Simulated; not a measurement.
# Rb2Br6C2, PBE: a self-consistent calculation at fixed positions

Program: an electronic-structure code (development build), plane waves with its own PAW datasets. The cell is a known structure type with other elements put in, then strained and with its atoms displaced. It was generated, and needn't be a real material.

## Input

Lengths are in Å, energies in eV and positions fractional. Keys for the starting density, mixing and convergence are left out.

```yaml
crystal:
  lattice:
    - [7.21177, 0.129292, 0.029123]
    - [-3.493915, 6.154396, 0.080396]
    - [0.02473, 0.093109, 6.000917]
  atoms:
    - { symbol: Rb, position: [0.342624, 0.656462, 0.744392] }
    - { symbol: Rb, position: [0.688172, 0.326243, 0.253913] }
    - { symbol: Br, position: [0.167922, 0.85235, 0.270963] }
    - { symbol: Br, position: [0.322551, 0.166056, 0.721319] }
    - { symbol: Br, position: [0.138957, 0.289783, 0.289078] }
    - { symbol: Br, position: [0.827957, 0.151763, 0.729567] }
    - { symbol: Br, position: [0.664418, 0.83483, 0.256182] }
    - { symbol: Br, position: [0.844461, 0.683827, 0.779017] }
    - { symbol: C, position: [0.984288, 0.003465, 0.993253] }
    - { symbol: C, position: [0.98482, 0.997477, 0.515383] }
kpoints:
  mp_grid: { grid: [3, 3, 3], shift: [0.5, 0.0, 0.0] }
magnetization:
  spin_polarized: false
scf:
  occupations: { method: gaussian, width: 0.0759 }
  lower_state_search: "off"
hamiltonian:
  pseudopotentials: { kind: paw }
  xc: pbe
basis:
  ecutwfc: 420
```

## Result

- Free energy: -23733.6302 eV per cell, -2373.3630 eV per atom (its zero depends on the PAW datasets)
- Energy extrapolated to zero smearing: -23733.6302 eV per cell
- Valence electrons: 68
- k-points at the start of the run: 14
- Spin: not polarised

Electrons near each atom are the smooth valence density's integral over a sphere (radii in Å: Rb 1.40, Br 1.40, C 1.06). The spheres may overlap, only waves up to 11 Å⁻¹ are summed, and the values aren't ionic charges.

| Atom | Electrons |
|---|---|
| Rb 1 | 7.45 |
| Rb 2 | 7.45 |
| Br 3 | 6.01 |
| Br 4 | 6.00 |
| Br 5 | 6.07 |
| Br 6 | 6.04 |
| Br 7 | 6.00 |
| Br 8 | 6.03 |
| C 9 | 2.99 |
| C 10 | 3.12 |

Long-wave Fourier components of the smooth valence density, as its integral over the cell times exp(-iG·r), in electrons:

| h k l | d, Å | Re | Im |
|---|---|---|---|
| 1 0 0 | 6.334 | 7.07 | 1.46 |
| 0 1 0 | 6.214 | 8.31 | -0.74 |
| 1 -1 0 | 6.141 | 6.72 | 1.64 |
| 0 0 1 | 5.999 | -3.45 | 0.38 |
| 1 0 1 | 4.404 | 3.09 | 1.48 |
| 0 1 1 | 4.383 | -4.49 | 1.16 |
| 1 -1 -1 | 4.310 | 2.95 | -2.90 |
| 1 0 -1 | 4.308 | -3.46 | 2.91 |
| 1 -1 1 | 4.272 | -3.07 | 0.84 |
| 0 1 -1 | 4.251 | 2.33 | 3.22 |
| 1 1 0 | 3.648 | 7.85 | -1.23 |
| 2 -1 0 | 3.604 | 7.05 | -2.28 |
| 1 -2 0 | 3.538 | 7.59 | -0.68 |
| 2 0 0 | 3.167 | -9.01 | 1.26 |

This state isn't known to be the ground state.
